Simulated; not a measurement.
# Dy4Ge8Ni4, r2SCAN: a self-consistent calculation at fixed positions

Program: an electronic-structure code (development build), plane waves with its own PAW datasets. The cell is strained, with displaced atoms. It was generated, and needn't be a real material.

## Input

Lengths are in Å, energies in eV and positions fractional. Keys for the starting density, mixing and convergence are left out.

```yaml
crystal:
  lattice:
    - [0.07881, 9.057141, 0.073279]
    - [4.233647, 0.037148, 0.036826]
    - [2.086845, 4.482065, -7.25805]
  atoms:
    - { symbol: Dy, position: [0.687628, 0.203785, 0.610278] }
    - { symbol: Dy, position: [0.293676, 0.799024, 0.385865] }
    - { symbol: Dy, position: [0.303872, 0.035937, 0.016065] }
    - { symbol: Dy, position: [0.706958, 0.991405, 0.998775] }
    - { symbol: Ge, position: [0.918058, 0.431362, 0.146159] }
    - { symbol: Ge, position: [0.089655, 0.572612, 0.814697] }
    - { symbol: Ge, position: [0.614361, 0.601123, 0.843953] }
    - { symbol: Ge, position: [0.426251, 0.404775, 0.139256] }
    - { symbol: Ge, position: [0.327704, 0.206392, 0.634735] }
    - { symbol: Ge, position: [0.041858, 0.223327, 0.604193] }
    - { symbol: Ge, position: [0.647585, 0.789279, 0.360378] }
    - { symbol: Ge, position: [0.935958, 0.768182, 0.393069] }
    - { symbol: Ni, position: [0.576184, 0.365729, 0.315467] }
    - { symbol: Ni, position: [0.125296, 0.314553, 0.326014] }
    - { symbol: Ni, position: [0.43819, 0.714056, 0.657143] }
    - { symbol: Ni, position: [0.871679, 0.701763, 0.731139] }
kpoints:
  mp_grid: { grid: [3, 5, 3], shift: [0.0, 0.0, 0.0] }
magnetization:
  spin_polarized: false
scf:
  occupations: { method: fermi_dirac, width: 0.0184 }
  lower_state_search: standard
hamiltonian:
  pseudopotentials: { kind: paw }
  xc: r2scan
basis:
  ecutwfc: 500
```

## Result

- Free energy: -100262.9436 eV per cell, -6266.4340 eV per atom (its zero depends on the PAW datasets)
- Energy extrapolated to zero smearing: -100262.8979 eV per cell
- Valence electrons: 264
- k-points at the start of the run: 23
- Spin: not polarised

Electrons near each atom are the smooth valence density's integral over a sphere (radii in Å: Dy 1.40, Ge 1.40, Ni 1.38). The spheres may overlap, only waves up to 11 Å⁻¹ are summed, and the values aren't ionic charges.

| Atom | Electrons |
|---|---|
| Dy 1 | 18.01 |
| Dy 2 | 18.07 |
| Dy 3 | 17.94 |
| Dy 4 | 17.96 |
| Ge 5 | 12.81 |
| Ge 6 | 12.98 |
| Ge 7 | 13.85 |
| Ge 8 | 13.64 |
| Ge 9 | 13.16 |
| Ge 10 | 13.37 |
| Ge 11 | 13.42 |
| Ge 12 | 13.00 |
| Ni 13 | 18.04 |
| Ni 14 | 18.10 |
| Ni 15 | 17.85 |
| Ni 16 | 18.26 |

Long-wave Fourier components of the smooth valence density, as its integral over the cell times exp(-iG·r), in electrons:

| h k l | d, Å | Re | Im |
|---|---|---|---|
| 1 0 0 | 7.757 | -18.7 | 4.20 |
| 1 0 1 | 7.641 | -19.0 | 11.8 |
| 0 0 1 | 7.311 | -26.4 | 0.34 |
| 2 0 1 | 4.528 | -23.5 | 6.60 |
| 1 0 -1 | 4.322 | 6.12 | 2.28 |
| 1 0 2 | 4.262 | -11.3 | 4.61 |
| 0 1 0 | 4.085 | -15.2 | 2.18 |
| 0 1 1 | 4.046 | -15.4 | 2.55 |
| 2 0 0 | 3.878 | -1.93 | -4.56 |
| 1 1 1 | 3.860 | -17.7 | -0.88 |
| 2 0 2 | 3.821 | 22.4 | -2.47 |
| 1 -1 0 | 3.809 | 5.05 | -1.93 |
| 0 0 2 | 3.656 | -20.5 | 0.17 |
| 1 1 0 | 3.447 | -22.2 | -5.93 |

This state isn't known to be the ground state.
